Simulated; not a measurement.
# Ga2Sc6, PBE: a self-consistent calculation at fixed positions

Program: an electronic-structure code (development build), plane waves with its own PAW datasets. The cell is a slab in vacuum. It was generated, and needn't be a real material.

## Input

Lengths are in Å, energies in eV and positions fractional. Keys for the starting density, mixing and convergence are left out.

```yaml
crystal:
  lattice:
    - [4.152126, 0.0, 0.0]
    - [0.005592, 4.268989, 0.0]
    - [0.0, 0.0, 16.151533]
  atoms:
    - { symbol: Ga, position: [0.998912, 0.005978, 0.068822] }
    - { symbol: Ga, position: [0.989546, 0.954472, 0.336127] }
    - { symbol: Sc, position: [0.982192, 0.484959, 0.199574] }
    - { symbol: Sc, position: [0.992333, 0.436944, 0.46543] }
    - { symbol: Sc, position: [0.500449, 0.977555, 0.199756] }
    - { symbol: Sc, position: [0.479837, 0.951146, 0.465286] }
    - { symbol: Sc, position: [0.502934, 0.500029, 0.06372] }
    - { symbol: Sc, position: [0.486045, 0.457746, 0.332145] }
kpoints:
  mp_grid: { grid: [4, 4, 1], shift: [0.0, 0.0, 0.0] }
magnetization:
  spin_polarized: false
scf:
  occupations: { method: fermi_dirac }
  lower_state_search: "off"
hamiltonian:
  pseudopotentials: { kind: paw }
  xc: pbe
basis:
  ecutwfc: 420
```

## Result

- Free energy: -20380.5095 eV per cell, -2547.5637 eV per atom (its zero depends on the PAW datasets)
- Energy extrapolated to zero smearing: -20380.3218 eV per cell
- Valence electrons: 92
- k-points at the start of the run: 10
- Spin: not polarised

Electrons near each atom are the smooth valence density's integral over a sphere (radii in Å: Ga 1.40, Sc 1.40). The spheres may overlap, only waves up to 11 Å⁻¹ are summed, and the values aren't ionic charges.

| Atom | Electrons |
|---|---|
| Ga 1 | 12.04 |
| Ga 2 | 12.21 |
| Sc 3 | 9.69 |
| Sc 4 | 9.57 |
| Sc 5 | 9.68 |
| Sc 6 | 9.57 |
| Sc 7 | 9.46 |
| Sc 8 | 9.71 |

Long-wave Fourier components of the smooth valence density, as its integral over the cell times exp(-iG·r), in electrons:

| h k l | d, Å | Re | Im |
|---|---|---|---|
| 0 0 1 | 16.151 | -4.67 | -54.9 |
| 0 0 2 | 8.076 | 5.92 | -0.46 |
| 0 0 3 | 5.384 | -2.16 | -20.5 |
| 0 1 0 | 4.269 | 5.43 | 0.20 |
| 1 0 0 | 4.152 | 5.42 | 0.51 |
| 0 1 1 | 4.127 | 1.49 | -3.42 |
| 0 1 -1 | 4.127 | -0.07 | 3.20 |
| 0 0 4 | 4.038 | 3.01 | -6.62 |
| 1 0 1 | 4.021 | 1.64 | -2.33 |
| 1 0 -1 | 4.021 | 0.04 | 4.45 |
| 0 1 2 | 3.774 | 0.26 | -1.19 |
| 0 1 -2 | 3.774 | 1.58 | -1.71 |
| 1 0 2 | 3.693 | 1.63 | -0.79 |
| 1 0 -2 | 3.693 | -0.17 | -1.32 |

This state isn't known to be the ground state.
